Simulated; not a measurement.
# AgCrSe2SnTaO3, r2SCAN: a self-consistent calculation at fixed positions

Program: an electronic-structure code (development build), plane waves with its own PAW datasets. The cell is a stack of two films. It was generated, and needn't be a real material.

## Input

Lengths are in Å, energies in eV and positions fractional. Keys for the starting density, mixing and convergence are left out.

```yaml
crystal:
  lattice:
    - [3.809863, 0.041395, 0.010177]
    - [0.889842, -3.572662, -0.008867]
    - [0.029357, 0.035022, 11.12615]
  atoms:
    - { symbol: Ag, position: [0.169851, 0.171541, 0.469271] }
    - { symbol: Cr, position: [0.170355, 0.232301, 0.20738] }
    - { symbol: Se, position: [0.511443, 0.554301, 0.097374] }
    - { symbol: Se, position: [0.871236, 0.855592, 0.318724] }
    - { symbol: Sn, position: [0.63733, 0.242913, 0.669203] }
    - { symbol: Ta, position: [0.124522, 0.771691, 0.876125] }
    - { symbol: O, position: [0.621681, 0.807587, 0.879265] }
    - { symbol: O, position: [0.134713, 0.774772, 0.67211] }
    - { symbol: O, position: [0.119485, 0.289005, 0.867655] }
kpoints:
  mp_grid: { grid: [5, 5, 2], shift: [0.5, 0.5, 0.5] }
magnetization:
  spin_polarized: true
scf:
  occupations: { method: fermi_dirac }
hamiltonian:
  pseudopotentials: { kind: paw }
  xc: r2scan
basis:
  ecutwfc: 500
```

## Result

- Free energy: -39632.1651 eV per cell, -4403.5739 eV per atom (its zero depends on the PAW datasets)
- Energy extrapolated to zero smearing: -39632.1179 eV per cell
- Valence electrons: 110
- k-points at the start of the run: 25
- Spin: collinear
- Total spin moment of the cell: about 3.7 μB

Electrons near each atom are the smooth valence density's integral over a sphere (radii in Å: Ag 1.40, Cr 1.40, Se 1.40, Sn 1.40, Ta 1.40, O 0.95). The spheres may overlap, only waves up to 11 Å⁻¹ are summed, and the values aren't ionic charges. The spin moments are the program's own, from other spheres that don't overlap.

| Atom | Electrons | Spin moment, μB |
|---|---|---|
| Ag 1 | 18.04 | 0.01 |
| Cr 2 | 13.26 | 3.06 |
| Se 3 | 15.18 | -0.10 |
| Se 4 | 15.22 | -0.08 |
| Sn 5 | 12.05 | 0.03 |
| Ta 6 | 12.23 | 0.03 |
| O 7 | 5.89 | 0.00 |
| O 8 | 5.60 | 0.03 |
| O 9 | 5.99 | 0.01 |

Long-wave Fourier components of the smooth valence density, as its integral over the cell times exp(-iG·r), in electrons:

| h k l | d, Å | Re | Im |
|---|---|---|---|
| 0 0 1 | 11.126 | -0.55 | -5.77 |
| 0 0 2 | 5.563 | -8.63 | 4.39 |
| 0 0 3 | 3.709 | -9.38 | 2.52 |
| 1 0 0 | 3.707 | 10.9 | -14.2 |
| 0 1 0 | 3.582 | 6.57 | -6.13 |
| 1 0 1 | 3.524 | -15.3 | -3.54 |
| 1 0 -1 | 3.510 | -12.0 | 6.48 |
| 0 1 -1 | 3.416 | -15.2 | 16.5 |
| 0 1 1 | 3.404 | -20.1 | 15.3 |
| 1 0 2 | 3.094 | -4.63 | 13.9 |
| 1 0 -2 | 3.075 | -7.94 | -32.2 |
| 0 1 -2 | 3.020 | 9.53 | -21.3 |
| 0 1 2 | 3.003 | -16.7 | 12.8 |
| 1 1 0 | 2.937 | 0.73 | -2.09 |

This state isn't known to be the ground state.
